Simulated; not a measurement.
# Cd6Er2, PBE: a self-consistent calculation at fixed positions

Program: an electronic-structure code (development build), plane waves with its own PAW datasets. The cell is a known structure type with other elements put in, at an estimated volume. It was generated, and needn't be a real material.

## Input

Lengths are in Å, energies in eV and positions fractional. Keys for the starting density, mixing and convergence are left out.

```yaml
crystal:
  lattice:
    - [3.61206181, 5.39902318, 0.0]
    - [3.61206181, -5.39902318, 0.0]
    - [0.0, 0.0, -4.87676682]
  atoms:
    - { symbol: Cd, position: [0.8249, 0.1751, 0.75] }
    - { symbol: Cd, position: [0.1751, 0.8249, 0.25] }
    - { symbol: Cd, position: [0.3079, 0.1179, 0.75] }
    - { symbol: Cd, position: [0.6921, 0.8821, 0.25] }
    - { symbol: Cd, position: [0.1179, 0.3079, 0.25] }
    - { symbol: Cd, position: [0.8821, 0.6921, 0.75] }
    - { symbol: Er, position: [0.3679, 0.6321, 0.75], spin: 3.0 }
    - { symbol: Er, position: [0.6321, 0.3679, 0.25], spin: 3.0 }
kpoints:
  mp_grid: { grid: [3, 3, 4], shift: [0.5, 0.5, 0.5] }
magnetization:
  spin_polarized: true
scf:
  occupations: { method: methfessel_paxton, width: 0.165 }
hamiltonian:
  pseudopotentials: { kind: paw }
  xc: pbe
basis:
  ecutwfc: 420
```

## Result

- Free energy: -73703.2320 eV per cell, -9212.9040 eV per atom (its zero depends on the PAW datasets)
- Energy extrapolated to zero smearing: -73703.2223 eV per cell
- Valence electrons: 164
- k-points at the start of the run: 18 (the crystal's symmetry wasn't imposed)
- Spin: collinear
- Total spin moment of the cell: about 5.0 μB

Electrons near each atom are the smooth valence density's integral over a sphere (radii in Å: Cd 1.40, Er 1.40). The spheres may overlap, only waves up to 11 Å⁻¹ are summed, and the values aren't ionic charges. The spin moments are the program's own, from other spheres that don't overlap.

| Atom | Electrons | Spin moment, μB |
|---|---|---|
| Cd 1 | 18.76 | 0.00 |
| Cd 2 | 18.76 | 0.00 |
| Cd 3 | 18.78 | 0.00 |
| Cd 4 | 18.78 | 0.00 |
| Cd 5 | 18.78 | 0.00 |
| Cd 6 | 18.78 | 0.00 |
| Er 7 | 19.89 | 2.51 |
| Er 8 | 19.89 | 2.51 |

Long-wave Fourier components of the smooth valence density, as its integral over the cell times exp(-iG·r), in electrons:

| h k l | d, Å | Re | Im |
|---|---|---|---|
| 0 1 0 | 6.004 | 3.74 | 0.00 |
| 1 0 0 | 6.004 | 3.74 | 0.00 |
| 1 -1 0 | 5.399 | 1.80 | 0.00 |
| 0 1 1 | 3.785 | -4.87 | 0.00 |
| 0 1 -1 | 3.785 | 4.86 | 0.00 |
| 1 0 1 | 3.785 | 4.86 | 0.00 |
| 1 0 -1 | 3.785 | -4.87 | 0.00 |
| 1 -1 1 | 3.619 | -0.33 | 0.00 |
| 1 -1 -1 | 3.619 | 0.33 | 0.00 |
| 1 1 0 | 3.612 | 8.56 | 0.00 |
| 1 -2 0 | 3.222 | -6.73 | 0.00 |
| 2 -1 0 | 3.222 | -6.73 | 0.00 |
| 0 2 0 | 3.002 | -36.2 | 0.00 |
| 2 0 0 | 3.002 | -36.2 | 0.00 |

This state isn't known to be the ground state. An open f shell has many self-consistent states, and a run often ends in a higher one.
